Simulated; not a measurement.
# O2Gd2S, B3LYP5: a self-consistent calculation at fixed positions

Program: an electronic-structure code (development build), plane waves with its own PAW datasets. The cell is strained, with displaced atoms. It was generated, and needn't be a real material.

## Input

Lengths are in Å, energies in eV and positions fractional. Keys for the starting density, mixing and convergence are left out.

```yaml
crystal:
  lattice:
    - [1.914882, 3.304742, 0.007771]
    - [-1.920445, 3.307954, 0.008418]
    - [-0.001119, 0.016174, 6.686272]
  atoms:
    - { symbol: O, position: [0.326595, 0.303208, 0.370134], spin: 0.0 }
    - { symbol: O, position: [0.653085, 0.676542, 0.618667], spin: 0.0 }
    - { symbol: Gd, position: [0.689332, 0.637663, 0.25643], spin: 7.0 }
    - { symbol: Gd, position: [0.312622, 0.337451, 0.718666], spin: 7.0 }
    - { symbol: S, position: [0.993521, 0.982374, 0.003939], spin: 0.0 }
kpoints:
  mp_grid: { grid: [3, 3, 2], shift: [0, 0, 0] }
magnetization:
  spin_polarized: true
scf:
  occupations: { method: fermi_dirac }
  lower_state_search: full
hamiltonian:
  pseudopotentials: { kind: paw }
  xc: b3lyp5
basis:
  ecutwfc: 420
```

## Result

The hybrid ran on the mesh above. Its free energy and density were then corrected to a 5×5×3 mesh, by adding the change that a BLYP run showed between the two meshes.

- Free energy: -20732.5608 eV per cell, -4146.5122 eV per atom (its zero depends on the PAW datasets)
- Valence electrons: 54
- k-points at the start of the run: 10
- Spin: collinear
- Total spin moment of the cell: about 0.0 μB

Electrons near each atom are the smooth valence density's integral over a sphere (radii in Å: O 0.95, Gd 1.40, S 1.32). The spheres may overlap, only waves up to 11 Å⁻¹ are summed, and the values aren't ionic charges. The spin moments are the program's own, from other spheres that don't overlap.

| Atom | Electrons | Spin moment, μB |
|---|---|---|
| O 1 | 5.75 | 0.01 |
| O 2 | 5.75 | -0.02 |
| Gd 3 | 15.73 | -6.84 |
| Gd 4 | 15.72 | 6.86 |
| S 5 | 5.57 | 0.00 |

Long-wave Fourier components of the smooth valence density, as its integral over the cell times exp(-iG·r), in electrons:

| h k l | d, Å | Re | Im |
|---|---|---|---|
| 0 0 1 | 6.686 | -6.70 | -0.72 |
| 0 0 2 | 3.343 | -18.5 | -3.59 |
| 0 1 0 | 3.320 | -13.9 | -0.92 |
| 1 0 0 | 3.315 | -10.4 | -0.14 |
| 1 1 0 | 3.306 | -14.4 | -1.11 |
| 0 1 1 | 2.977 | 17.2 | 2.70 |
| 1 0 1 | 2.973 | 20.5 | 1.27 |
| 0 1 -1 | 2.970 | -3.96 | 0.62 |
| 1 1 1 | 2.970 | -4.30 | -0.61 |
| 1 0 -1 | 2.968 | -6.36 | 1.97 |
| 1 1 -1 | 2.958 | 19.9 | 0.24 |
| 0 1 2 | 2.359 | 14.5 | 2.46 |
| 1 0 2 | 2.357 | 10.4 | 1.21 |
| 1 1 2 | 2.357 | 6.89 | 1.59 |

This state isn't known to be the ground state.
